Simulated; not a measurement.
# La2Br4, BLYP: a self-consistent calculation at fixed positions

Program: an electronic-structure code (development build), plane waves with its own PAW datasets. The cell is a known structure type with other elements put in, then strained and with its atoms displaced. It was generated, and needn't be a real material.

## Input

Lengths are in Å, energies in eV and positions fractional. Keys for the starting density, mixing and convergence are left out.

```yaml
crystal:
  lattice:
    - [6.772034, 0.112773, -0.025911]
    - [0.117876, 7.255019, -0.078554]
    - [-0.017078, -0.049536, 4.6456]
  atoms:
    - { symbol: La, position: [0.993639, 0.000917, 0.997289] }
    - { symbol: La, position: [0.508112, 0.508161, 0.49974] }
    - { symbol: Br, position: [0.257322, 0.359202, 0.007932] }
    - { symbol: Br, position: [0.738107, 0.636543, 0.001578] }
    - { symbol: Br, position: [0.777565, 0.164682, 0.517548] }
    - { symbol: Br, position: [0.231056, 0.853581, 0.486052] }
kpoints:
  mp_grid: { grid: [3, 3, 4], shift: [0.0, 0.0, 0.5] }
magnetization:
  spin_polarized: false
scf:
  occupations: { method: fermi_dirac }
  lower_state_search: "off"
hamiltonian:
  pseudopotentials: { kind: paw }
  xc: blyp
basis:
  ecutwfc: 420
```

## Result

- Free energy: -23727.3239 eV per cell, -3954.5540 eV per atom (its zero depends on the PAW datasets)
- Energy extrapolated to zero smearing: -23727.1541 eV per cell
- Valence electrons: 50
- k-points at the start of the run: 18
- Spin: not polarised

Electrons near each atom are the smooth valence density's integral over a sphere (radii in Å: La 1.40, Br 1.40). The spheres may overlap, only waves up to 11 Å⁻¹ are summed, and the values aren't ionic charges.

| Atom | Electrons |
|---|---|
| La 1 | 8.23 |
| La 2 | 8.22 |
| Br 3 | 6.12 |
| Br 4 | 6.15 |
| Br 5 | 6.17 |
| Br 6 | 6.16 |

Long-wave Fourier components of the smooth valence density, as its integral over the cell times exp(-iG·r), in electrons:

| h k l | d, Å | Re | Im |
|---|---|---|---|
| 0 1 0 | 7.251 | -1.04 | -0.10 |
| 1 0 0 | 6.769 | 1.02 | 0.71 |
| 1 1 0 | 5.031 | 16.2 | -1.48 |
| 1 -1 0 | 4.869 | 14.7 | 0.10 |
| 0 0 1 | 4.645 | 0.04 | -0.08 |
| 0 1 -1 | 3.950 | 0.85 | -0.44 |
| 0 1 1 | 3.874 | 1.97 | 0.14 |
| 1 0 -1 | 3.842 | 10.6 | -0.20 |
| 1 0 1 | 3.817 | 8.52 | 0.11 |
| 0 2 0 | 3.625 | 6.45 | -0.30 |
| 1 1 -1 | 3.447 | -11.4 | 0.74 |
| 2 0 0 | 3.385 | -3.99 | 0.05 |
| 1 1 1 | 3.379 | -11.5 | 1.39 |
| 1 -1 1 | 3.377 | 10.4 | 0.21 |

This state isn't known to be the ground state.
